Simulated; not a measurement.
# AgSbDy, PBE: a self-consistent calculation at fixed positions

Program: an electronic-structure code (development build), plane waves with its own PAW datasets. The system is an isolated atom, molecule or cluster in a periodic box.

## Input

Lengths are in Å, energies in eV and positions fractional. Keys for the starting density, mixing and convergence are left out.

```yaml
crystal:
  lattice:
    - [11.278902, 0.0, 0.0]
    - [0.0, 11.759559, 0.0]
    - [0.0, 0.0, 9.764072]
  atoms:
    - { symbol: Ag, position: [0.61506045, 0.369205649, 0.444660357] }
    - { symbol: Sb, position: [0.38493955, 0.433832713, 0.454022431] }
    - { symbol: Dy, position: [0.526901873, 0.630794351, 0.555339643] }
kpoints:
  mp_grid: { grid: [1, 1, 1], shift: [0.0, 0.0, 0.0] }
magnetization:
  spin_polarized: false
scf:
  occupations: { method: fermi_dirac }
  lower_state_search: "off"
hamiltonian:
  pseudopotentials: { kind: paw }
  xc: pbe
basis:
  ecutwfc: 420
```

## Result

- Free energy: -24673.3645 eV per cell, -8224.4548 eV per atom (its zero depends on the PAW datasets)
- Energy extrapolated to zero smearing: -24672.9167 eV per cell
- Valence electrons: 54
- k-points at the start of the run: 1
- Spin: not polarised

Electrons near each atom are the smooth valence density's integral over a sphere (radii in Å: Ag 1.40, Sb 1.40, Dy 1.40). The spheres may overlap, only waves up to 11 Å⁻¹ are summed, and the values aren't ionic charges.

| Atom | Electrons |
|---|---|
| Ag 1 | 17.92 |
| Sb 2 | 13.00 |
| Dy 3 | 17.85 |

Long-wave Fourier components of the smooth valence density, as its integral over the cell times exp(-iG·r), in electrons:

| h k l | d, Å | Re | Im |
|---|---|---|---|
| 0 1 0 | 11.760 | -39.0 | -5.69 |
| 1 0 0 | 11.279 | -43.4 | 5.60 |
| 0 0 1 | 9.764 | -48.3 | -3.98 |
| 1 1 0 | 8.140 | 33.7 | -0.58 |
| 1 -1 0 | 8.140 | 28.4 | -2.68 |
| 0 1 1 | 7.512 | 24.6 | 8.69 |
| 0 1 -1 | 7.512 | 45.3 | 1.57 |
| 1 0 1 | 7.382 | 39.3 | -3.61 |
| 1 0 -1 | 7.382 | 38.5 | -6.55 |
| 1 1 1 | 6.252 | -21.6 | -3.67 |
| 1 1 -1 | 6.252 | -39.1 | 4.78 |
| 1 -1 1 | 6.252 | -33.7 | 3.38 |
| 1 -1 -1 | 6.252 | -17.3 | 1.51 |
| 0 2 0 | 5.880 | 6.54 | 9.33 |

This state isn't known to be the ground state.
